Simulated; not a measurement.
# LiRhF6, r2SCAN: a self-consistent calculation at fixed positions

Program: an electronic-structure code (development build), plane waves with its own PAW datasets. The cell is disordered. It was generated, and needn't be a real material.

## Input

Lengths are in Å, energies in eV and positions fractional. Keys for the starting density, mixing and convergence are left out.

```yaml
crystal:
  lattice:
    - [4.631279, 0.275544, 0.032098]
    - [1.055121, 4.511454, -0.428024]
    - [-0.690462, 0.180414, 4.870477]
  atoms:
    - { symbol: Li, position: [0.385835, 0.606534, 0.455403] }
    - { symbol: Rh, position: [0.459931, 0.050093, 0.94818] }
    - { symbol: F, position: [0.848176, 0.691088, 0.336127] }
    - { symbol: F, position: [0.039986, 0.804391, 0.045076] }
    - { symbol: F, position: [0.97505, 0.967556, 0.687595] }
    - { symbol: F, position: [0.598561, 0.065109, 0.464064] }
    - { symbol: F, position: [0.67148, 0.494436, 0.034688] }
    - { symbol: F, position: [0.980365, 0.469523, 0.802396] }
kpoints:
  mp_grid: { grid: [4, 4, 4], shift: [0.5, 0.0, 0.5] }
magnetization:
  spin_polarized: false
scf:
  occupations: { method: fermi_dirac }
  lower_state_search: "off"
hamiltonian:
  pseudopotentials: { kind: paw }
  xc: r2scan
basis:
  ecutwfc: 500
```

## Result

- Free energy: -11462.5013 eV per cell, -1432.8127 eV per atom (its zero depends on the PAW datasets)
- Energy extrapolated to zero smearing: -11462.2957 eV per cell
- Valence electrons: 62
- k-points at the start of the run: 32
- Spin: not polarised

Electrons near each atom are the smooth valence density's integral over a sphere (radii in Å: Li 1.40, Rh 1.40, F 0.96). The spheres may overlap, only waves up to 11 Å⁻¹ are summed, and the values aren't ionic charges.

| Atom | Electrons |
|---|---|
| Li 1 | 2.27 |
| Rh 2 | 15.30 |
| F 3 | 6.52 |
| F 4 | 6.51 |
| F 5 | 6.51 |
| F 6 | 6.57 |
| F 7 | 6.54 |
| F 8 | 6.50 |

Long-wave Fourier components of the smooth valence density, as the integral over the cell of the density times exp(-iG·r), in electrons:

| h k l | d, Å | Re | Im |
|---|---|---|---|
| 0 0 1 | 4.873 | 13.3 | 5.67 |
| 0 1 0 | 4.456 | 10.2 | 6.14 |
| 1 0 0 | 4.422 | -0.41 | 9.68 |
| 1 1 0 | 3.687 | -12.7 | 7.34 |
| 1 0 -1 | 3.473 | -8.73 | -8.54 |
| 0 1 -1 | 3.378 | -6.89 | -5.88 |
| 0 1 1 | 3.205 | 6.66 | 4.08 |
| 1 1 -1 | 3.155 | -6.56 | -5.79 |
| 1 0 1 | 3.107 | 0.60 | 1.04 |
| 1 -1 0 | 2.779 | -7.63 | -16.5 |
| 1 1 1 | 2.764 | -1.88 | -6.26 |
| 1 -1 -1 | 2.454 | -1.37 | -8.94 |
| 0 0 2 | 2.437 | 11.5 | 7.41 |
| 1 -1 1 | 2.377 | -8.21 | -17.1 |

This state isn't known to be the ground state.
